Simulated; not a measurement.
# SrO3Hf, LDA: a self-consistent calculation at fixed positions

Program: an electronic-structure code (development build), plane waves with its own PAW datasets. The cell is a crystal's, with a point defect. It was generated, and needn't be a real material.

## Input

Lengths are in Å, energies in eV and positions fractional. Keys for the starting density, mixing and convergence are left out.

```yaml
crystal:
  lattice:
    - [4.218556, -0.028935, -0.078992]
    - [-0.028935, 4.165642, -0.025165]
    - [-0.078992, -0.025165, 4.080151]
  atoms:
    - { symbol: Sr, position: [0.054517, 0.005993, 0.029733] }
    - { symbol: O, position: [0.508538, 0.478748, 0.498761] }
    - { symbol: O, position: [0.517043, 0.546138, 0.003295] }
    - { symbol: Hf, position: [0.03349, 0.509674, 0.559677] }
    - { symbol: O, position: [0.500381, 0.006832, 0.525542] }
kpoints:
  mp_grid: { grid: [4, 4, 5], shift: [0.0, 0.0, 0.5] }
magnetization:
  spin_polarized: false
scf:
  occupations: { method: fermi_dirac }
  lower_state_search: "off"
hamiltonian:
  pseudopotentials: { kind: paw }
  xc: lda
basis:
  ecutwfc: 420
```

## Result

- Free energy: -20581.0527 eV per cell, -4116.2105 eV per atom (its zero depends on the PAW datasets)
- Energy extrapolated to zero smearing: -20580.9958 eV per cell
- Valence electrons: 54
- k-points at the start of the run: 42
- Spin: not polarised

Electrons near each atom are the smooth valence density's integral over a sphere (radii in Å: Sr 1.40, O 0.95, Hf 1.40). The spheres may overlap, only waves up to 11 Å⁻¹ are summed, and the values aren't ionic charges.

| Atom | Electrons |
|---|---|
| Sr 1 | 8.28 |
| O 2 | 5.51 |
| O 3 | 5.37 |
| Hf 4 | 24.10 |
| O 5 | 5.36 |

Long-wave Fourier components of the smooth valence density, as its integral over the cell times exp(-iG·r), in electrons:

| h k l | d, Å | Re | Im |
|---|---|---|---|
| 1 0 0 | 4.216 | 10.7 | -5.68 |
| 0 1 0 | 4.165 | -18.9 | 1.61 |
| 0 0 1 | 4.078 | -17.7 | 6.97 |
| 1 0 -1 | 2.989 | -8.29 | -2.74 |
| 1 -1 0 | 2.984 | -8.58 | 1.02 |
| 1 1 0 | 2.942 | -8.43 | 1.78 |
| 0 1 -1 | 2.932 | 16.4 | 7.12 |
| 0 1 1 | 2.896 | 15.5 | -5.35 |
| 1 0 1 | 2.877 | -6.15 | 6.81 |
| 1 -1 -1 | 2.429 | 21.4 | 5.09 |
| 1 1 -1 | 2.427 | 21.5 | -0.30 |
| 1 -1 1 | 2.388 | 19.1 | -8.09 |
| 1 1 1 | 2.347 | 17.3 | -12.8 |
| 2 0 0 | 2.108 | 23.2 | -8.02 |

This state isn't known to be the ground state.
